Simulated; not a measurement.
# OCH2, a composed functional: a self-consistent calculation at fixed positions

Program: an electronic-structure code (development build), plane waves with its own PAW datasets. The system is an isolated atom, molecule or cluster in a periodic box.

## Input

Lengths are in Å, energies in eV and positions fractional. Keys for the starting density, mixing and convergence are left out.

```yaml
crystal:
  lattice:
    - [11.417163, 0.0, 0.0]
    - [0.0, 10.619657, 0.0]
    - [0.0, 0.0, 10.886576]
  atoms:
    - { symbol: O, position: [0.478850986, 0.507502797, 0.578539609] }
    - { symbol: C, position: [0.547129185, 0.445278642, 0.498030011], spin: 2.0 }
    - { symbol: H, position: [0.418308982, 0.554721358, 0.536711729] }
    - { symbol: H, position: [0.581691018, 0.493757278, 0.421460391] }
kpoints:
  mp_grid: { grid: [1, 1, 1], shift: [0.0, 0.0, 0.0] }
magnetization:
  spin_polarized: true
scf:
  occupations: { method: gaussian, width: 0.17 }
hamiltonian:
  pseudopotentials: { kind: paw }
  xc: { exchange: r2scan, correlation: pbe }
basis:
  ecutwfc: 500
```

## Result

- Free energy: -847.8340 eV per cell, -211.9585 eV per atom (its zero depends on the PAW datasets)
- Energy extrapolated to zero smearing: -847.8340 eV per cell
- Valence electrons: 12
- k-points at the start of the run: 1
- Spin: collinear
- Total spin moment of the cell: about 0.0 μB

Electrons near each atom are the smooth valence density's integral over a sphere (radii in Å: O 0.95, C 1.06, H 0.66). The spheres may overlap, only waves up to 11 Å⁻¹ are summed, and the values aren't ionic charges. The spin moments are the program's own, from other spheres that don't overlap.

| Atom | Electrons | Spin moment, μB |
|---|---|---|
| O 1 | 6.03 | -0.04 |
| C 2 | 4.24 | 0.02 |
| H 3 | 1.05 | 0.02 |
| H 4 | 0.93 | -0.01 |

Long-wave Fourier components of the smooth valence density, as its integral over the cell times exp(-iG·r), in electrons:

| h k l | d, Å | Re | Im |
|---|---|---|---|
| 1 0 0 | 11.417 | -11.2 | 0.48 |
| 0 0 1 | 10.887 | -10.7 | 2.62 |
| 0 1 0 | 10.620 | -11.2 | -0.94 |
| 1 0 1 | 7.879 | 10.7 | -3.06 |
| 1 0 -1 | 7.879 | 9.32 | 2.06 |
| 1 1 0 | 7.776 | 11.1 | 0.47 |
| 1 -1 0 | 7.776 | 9.92 | -1.20 |
| 0 1 1 | 7.602 | 9.80 | -1.61 |
| 0 1 -1 | 7.602 | 10.2 | 3.45 |
| 1 1 1 | 6.328 | -10.3 | 2.07 |
| 1 1 -1 | 6.328 | -9.43 | -2.93 |
| 1 -1 1 | 6.328 | -9.65 | 3.66 |
| 1 -1 -1 | 6.328 | -7.96 | -1.23 |
| 2 0 0 | 5.709 | 9.10 | -0.65 |

This state isn't known to be the ground state.
